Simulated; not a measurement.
# K4Pt2S4, LDA: a self-consistent calculation at fixed positions

Program: an electronic-structure code (development build), plane waves with its own PAW datasets. The cell is strained, with displaced atoms. It was generated, and needn't be a real material.

## Input

Lengths are in Å, energies in eV and positions fractional. Keys for the starting density, mixing and convergence are left out.

```yaml
crystal:
  lattice:
    - [0.091554, 0.152038, 7.087143]
    - [4.685017, -3.55882, 1.756565]
    - [4.698204, 3.652291, 1.906486]
  atoms:
    - { symbol: K, position: [0.423617, 0.667047, 0.679683] }
    - { symbol: K, position: [0.903295, 0.674987, 0.692452] }
    - { symbol: K, position: [0.118043, 0.314874, 0.278708] }
    - { symbol: K, position: [0.599505, 0.307204, 0.311975] }
    - { symbol: Pt, position: [0.987433, 0.067639, 0.988635] }
    - { symbol: Pt, position: [0.511667, 0.001957, 0.003586] }
    - { symbol: S, position: [0.277681, 0.743966, 0.2354] }
    - { symbol: S, position: [0.753943, 0.76524, 0.219337] }
    - { symbol: S, position: [0.304229, 0.238561, 0.695205] }
    - { symbol: S, position: [0.762688, 0.216244, 0.776681] }
kpoints:
  mp_grid: { grid: [3, 3, 3], shift: [0.0, 0.5, 0.5] }
magnetization:
  spin_polarized: false
scf:
  occupations: { method: gaussian, width: 0.2605 }
  lower_state_search: "off"
hamiltonian:
  pseudopotentials: { kind: paw }
  xc: lda
basis:
  ecutwfc: 420
```

## Result

- Free energy: -33960.6532 eV per cell, -3396.0653 eV per atom (its zero depends on the PAW datasets)
- Energy extrapolated to zero smearing: -33960.6454 eV per cell
- Valence electrons: 96
- k-points at the start of the run: 14
- Spin: not polarised

Electrons near each atom are the smooth valence density's integral over a sphere (radii in Å: K 1.40, Pt 1.40, S 1.32). The spheres may overlap, only waves up to 11 Å⁻¹ are summed, and the values aren't ionic charges.

| Atom | Electrons |
|---|---|
| K 1 | 7.88 |
| K 2 | 7.85 |
| K 3 | 7.87 |
| K 4 | 7.95 |
| Pt 5 | 16.92 |
| Pt 6 | 17.05 |
| S 7 | 5.26 |
| S 8 | 5.27 |
| S 9 | 5.24 |
| S 10 | 5.55 |

Long-wave Fourier components of the smooth valence density, as the integral over the cell of the density times exp(-iG·r), in electrons:

| h k l | d, Å | Re | Im |
|---|---|---|---|
| 1 0 0 | 6.565 | -3.18 | 2.86 |
| 0 0 1 | 5.712 | 21.6 | -0.05 |
| 0 1 0 | 5.696 | 18.8 | -7.17 |
| 1 0 1 | 5.001 | 0.17 | 5.12 |
| 1 1 0 | 4.801 | -1.44 | -1.52 |
| 1 1 1 | 4.735 | -0.76 | -2.52 |
| 0 1 1 | 4.668 | 25.7 | -4.82 |
| 1 -1 0 | 3.933 | -0.24 | 7.78 |
| 1 0 -1 | 3.843 | 3.92 | 2.73 |
| 0 1 -1 | 3.603 | 33.4 | -5.10 |
| 2 1 1 | 3.339 | 20.4 | -3.02 |
| 2 0 0 | 3.283 | 19.1 | 2.82 |
| 1 -1 -1 | 3.269 | -3.76 | 6.31 |
| 2 0 1 | 3.232 | -0.18 | 2.63 |

This state isn't known to be the ground state.
